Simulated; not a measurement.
# Pd3Cd3Er3, PBE: a self-consistent calculation at fixed positions

Program: an electronic-structure code (development build), plane waves with its own PAW datasets. The cell is a known structure type with other elements put in, at an estimated volume. It was generated, and needn't be a real material.

## Input

Lengths are in Å, energies in eV and positions fractional. Keys for the starting density, mixing and convergence are left out.

```yaml
crystal:
  lattice:
    - [7.38102582, 0.0, 0.0]
    - [-3.6905134, 6.39215967, 0.0]
    - [0.0, 0.0, 3.88125259]
  atoms:
    - { symbol: Pd, position: [0.3333, 0.6667, 0.0], spin: 1.0 }
    - { symbol: Pd, position: [0.6667, 0.3333, 0.0], spin: 1.0 }
    - { symbol: Cd, position: [0.25, 0.0, 0.0] }
    - { symbol: Cd, position: [0.75, 0.75, 0.0] }
    - { symbol: Cd, position: [0.0, 0.25, 0.0] }
    - { symbol: Pd, position: [0.0, 0.0, 0.5], spin: 1.0 }
    - { symbol: Er, position: [0.59, 0.0, 0.5], spin: 3.0 }
    - { symbol: Er, position: [0.41, 0.41, 0.5], spin: 3.0 }
    - { symbol: Er, position: [0.0, 0.59, 0.5], spin: 3.0 }
kpoints:
  mp_grid: { grid: [3, 3, 5], shift: [0.0, 0.0, 0.0] }
magnetization:
  spin_polarized: true
scf:
  occupations: { method: fermi_dirac }
hamiltonian:
  pseudopotentials: { kind: paw }
  xc: pbe
basis:
  ecutwfc: 420
```

## Result

- Free energy: -81949.4114 eV per cell, -9105.4902 eV per atom (its zero depends on the PAW datasets)
- Energy extrapolated to zero smearing: -81949.1583 eV per cell
- Valence electrons: 180
- k-points at the start of the run: 23 (the crystal's symmetry wasn't imposed)
- Spin: collinear
- Total spin moment of the cell: about 7.4 μB

Electrons near each atom are the smooth valence density's integral over a sphere (radii in Å: Pd 1.40, Cd 1.40, Er 1.40). The spheres may overlap, only waves up to 11 Å⁻¹ are summed, and the values aren't ionic charges. The spin moments are the program's own, from other spheres that don't overlap.

| Atom | Electrons | Spin moment, μB |
|---|---|---|
| Pd 1 | 17.40 | 0.00 |
| Pd 2 | 17.40 | 0.00 |
| Cd 3 | 18.96 | -0.01 |
| Cd 4 | 18.96 | -0.01 |
| Cd 5 | 18.96 | -0.01 |
| Pd 6 | 17.51 | -0.01 |
| Er 7 | 19.97 | 2.51 |
| Er 8 | 19.97 | 2.51 |
| Er 9 | 19.97 | 2.51 |

Long-wave Fourier components of the smooth valence density, as its integral over the cell times exp(-iG·r), in electrons:

| h k l | d, Å | Re | Im |
|---|---|---|---|
| 0 1 0 | 6.392 | 4.58 | 0.00 |
| 1 -1 0 | 6.392 | 4.57 | 0.00 |
| 1 0 0 | 6.392 | 4.58 | 0.00 |
| 0 0 1 | 3.881 | 10.4 | 0.00 |
| 1 -2 0 | 3.691 | 4.48 | 1.80 |
| 1 1 0 | 3.691 | 4.48 | 1.80 |
| 2 -1 0 | 3.691 | 4.48 | -1.80 |
| 0 1 1 | 3.318 | -0.26 | 0.00 |
| 0 1 -1 | 3.318 | -0.26 | 0.00 |
| 1 -1 1 | 3.318 | -0.27 | 0.00 |
| 1 -1 -1 | 3.318 | -0.28 | 0.00 |
| 1 0 1 | 3.318 | -0.26 | 0.00 |
| 1 0 -1 | 3.318 | -0.26 | 0.00 |
| 0 2 0 | 3.196 | 13.9 | 0.00 |

This state isn't known to be the ground state. An open f shell has many self-consistent states, and a run often ends in a higher one.
